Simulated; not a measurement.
# O6K4Ge2, PBE: a self-consistent calculation at fixed positions

Program: an electronic-structure code (development build), plane waves with its own PAW datasets. The cell is a known structure type with other elements put in, then strained and with its atoms displaced. It was generated, and needn't be a real material.

## Input

Lengths are in Å, energies in eV and positions fractional. Keys for the starting density, mixing and convergence are left out.

```yaml
crystal:
  lattice:
    - [6.880708, 0.05743, 0.059481]
    - [3.390183, -6.11771, 0.067701]
    - [-0.047029, 0.034357, -5.353897]
  atoms:
    - { symbol: O, position: [0.41339, 0.704761, 0.98444] }
    - { symbol: O, position: [0.589075, 0.262256, 0.474854] }
    - { symbol: O, position: [0.858032, 0.723756, 0.485838] }
    - { symbol: O, position: [0.12104, 0.253219, 0.981419] }
    - { symbol: K, position: [0.498537, 0.664926, 0.445317] }
    - { symbol: K, position: [0.48248, 0.31092, 0.923409] }
    - { symbol: K, position: [0.840975, 0.66394, 0.901373] }
    - { symbol: K, position: [0.158472, 0.316713, 0.448884] }
    - { symbol: Ge, position: [0.148028, 0.979349, 0.89279] }
    - { symbol: Ge, position: [0.873559, 0.008118, 0.381515] }
    - { symbol: O, position: [0.151486, 0.026288, 0.516414] }
    - { symbol: O, position: [0.878401, 0.026092, 0.005953] }
kpoints:
  mp_grid: { grid: [3, 3, 4], shift: [0.5, 0.0, 0.5] }
magnetization:
  spin_polarized: false
scf:
  occupations: { method: fermi_dirac }
  lower_state_search: "off"
hamiltonian:
  pseudopotentials: { kind: paw }
  xc: pbe
basis:
  ecutwfc: 420
```

## Result

- Free energy: -18147.0426 eV per cell, -1512.2535 eV per atom (its zero depends on the PAW datasets)
- Energy extrapolated to zero smearing: -18147.0422 eV per cell
- Valence electrons: 100
- k-points at the start of the run: 18
- Spin: not polarised

Electrons near each atom are the smooth valence density's integral over a sphere (radii in Å: O 0.95, K 1.40, Ge 1.40). The spheres may overlap, only waves up to 11 Å⁻¹ are summed, and the values aren't ionic charges.

| Atom | Electrons |
|---|---|
| O 1 | 5.53 |
| O 2 | 5.53 |
| O 3 | 5.50 |
| O 4 | 5.59 |
| K 5 | 7.92 |
| K 6 | 7.91 |
| K 7 | 7.95 |
| K 8 | 8.07 |
| Ge 9 | 13.55 |
| Ge 10 | 12.91 |
| O 11 | 5.60 |
| O 12 | 5.65 |

Long-wave Fourier components of the smooth valence density, as its integral over the cell times exp(-iG·r), in electrons:

| h k l | d, Å | Re | Im |
|---|---|---|---|
| 0 1 0 | 6.145 | 19.0 | -2.17 |
| 1 0 0 | 6.046 | 14.5 | -2.09 |
| 1 1 0 | 5.961 | 14.2 | -3.08 |
| 0 0 1 | 5.353 | -0.76 | 2.33 |
| 0 1 -1 | 4.062 | 2.70 | 2.21 |
| 1 0 -1 | 4.026 | -7.68 | -8.75 |
| 1 1 -1 | 4.026 | -4.13 | -3.77 |
| 0 1 1 | 4.011 | -0.98 | -0.54 |
| 1 0 1 | 3.990 | 8.81 | -9.52 |
| 1 1 1 | 3.941 | 9.93 | -9.17 |
| 1 -1 0 | 3.546 | 32.8 | -0.83 |
| 1 2 0 | 3.494 | 34.0 | -0.22 |
| 2 1 0 | 3.440 | -32.7 | -3.38 |
| 0 2 0 | 3.073 | -2.48 | -6.16 |

This state isn't known to be the ground state.
